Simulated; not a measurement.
# Cd4Se4, r2SCAN: a self-consistent calculation at fixed positions

Program: an electronic-structure code (development build), plane waves with its own PAW datasets. The cell is a crystal's, with a point defect. It was generated, and needn't be a real material.

## Input

Lengths are in Å, energies in eV and positions fractional. Keys for the starting density, mixing and convergence are left out.

```yaml
crystal:
  lattice:
    - [6.652842, 3.826231, -0.064013]
    - [-2.161211, 3.728538, -0.009657]
    - [-0.04437, -0.043822, 7.277706]
  atoms:
    - { symbol: Cd, position: [0.136897, 0.474194, 0.996892] }
    - { symbol: Se, position: [0.660207, 0.97459, 0.998951] }
    - { symbol: Cd, position: [0.323533, 0.975259, 0.498575] }
    - { symbol: Cd, position: [0.799697, 0.458243, 0.509399] }
    - { symbol: Cd, position: [0.145697, 0.528147, 0.368989] }
    - { symbol: Se, position: [0.683234, 0.986394, 0.411291] }
    - { symbol: Se, position: [0.361325, 0.987522, 0.886892] }
    - { symbol: Se, position: [0.829998, 0.50161, 0.865738] }
kpoints:
  mp_grid: { grid: [3, 4, 3], shift: [0.5, 0.0, 0.5] }
magnetization:
  spin_polarized: false
scf:
  occupations: { method: fermi_dirac }
  lower_state_search: "off"
hamiltonian:
  pseudopotentials: { kind: paw }
  xc: r2scan
basis:
  ecutwfc: 500
```

## Result

- Free energy: -54984.0696 eV per cell, -6873.0087 eV per atom (its zero depends on the PAW datasets)
- Energy extrapolated to zero smearing: -54984.0010 eV per cell
- Valence electrons: 144
- k-points at the start of the run: 19
- Spin: not polarised

Electrons near each atom are the smooth valence density's integral over a sphere (radii in Å: Cd 1.40, Se 1.40). The spheres may overlap, only waves up to 11 Å⁻¹ are summed, and the values aren't ionic charges.

| Atom | Electrons |
|---|---|
| Cd 1 | 18.69 |
| Se 2 | 14.82 |
| Cd 3 | 18.71 |
| Cd 4 | 18.93 |
| Cd 5 | 18.78 |
| Se 6 | 15.15 |
| Se 7 | 14.94 |
| Se 8 | 14.98 |

Long-wave Fourier components of the smooth valence density, as its integral over the cell times exp(-iG·r), in electrons:

| h k l | d, Å | Re | Im |
|---|---|---|---|
| 1 0 0 | 7.674 | 4.39 | 0.13 |
| 0 0 1 | 7.277 | -7.70 | 0.70 |
| 1 0 -1 | 5.325 | 8.00 | 1.22 |
| 1 0 1 | 5.237 | -4.90 | -8.77 |
| 0 1 0 | 4.310 | -5.63 | 2.91 |
| 2 0 0 | 3.837 | -50.5 | -6.55 |
| 1 -1 0 | 3.763 | -59.8 | 1.38 |
| 1 1 0 | 3.752 | -51.3 | -7.18 |
| 0 1 -1 | 3.715 | -4.71 | -2.95 |
| 0 1 1 | 3.701 | -0.57 | 1.21 |
| 0 0 2 | 3.638 | 61.5 | 49.1 |
| 2 0 -1 | 3.418 | 47.0 | -12.9 |
| 2 0 1 | 3.371 | -13.0 | -12.3 |
| 1 1 -1 | 3.351 | -42.1 | 15.8 |

This state isn't known to be the ground state.
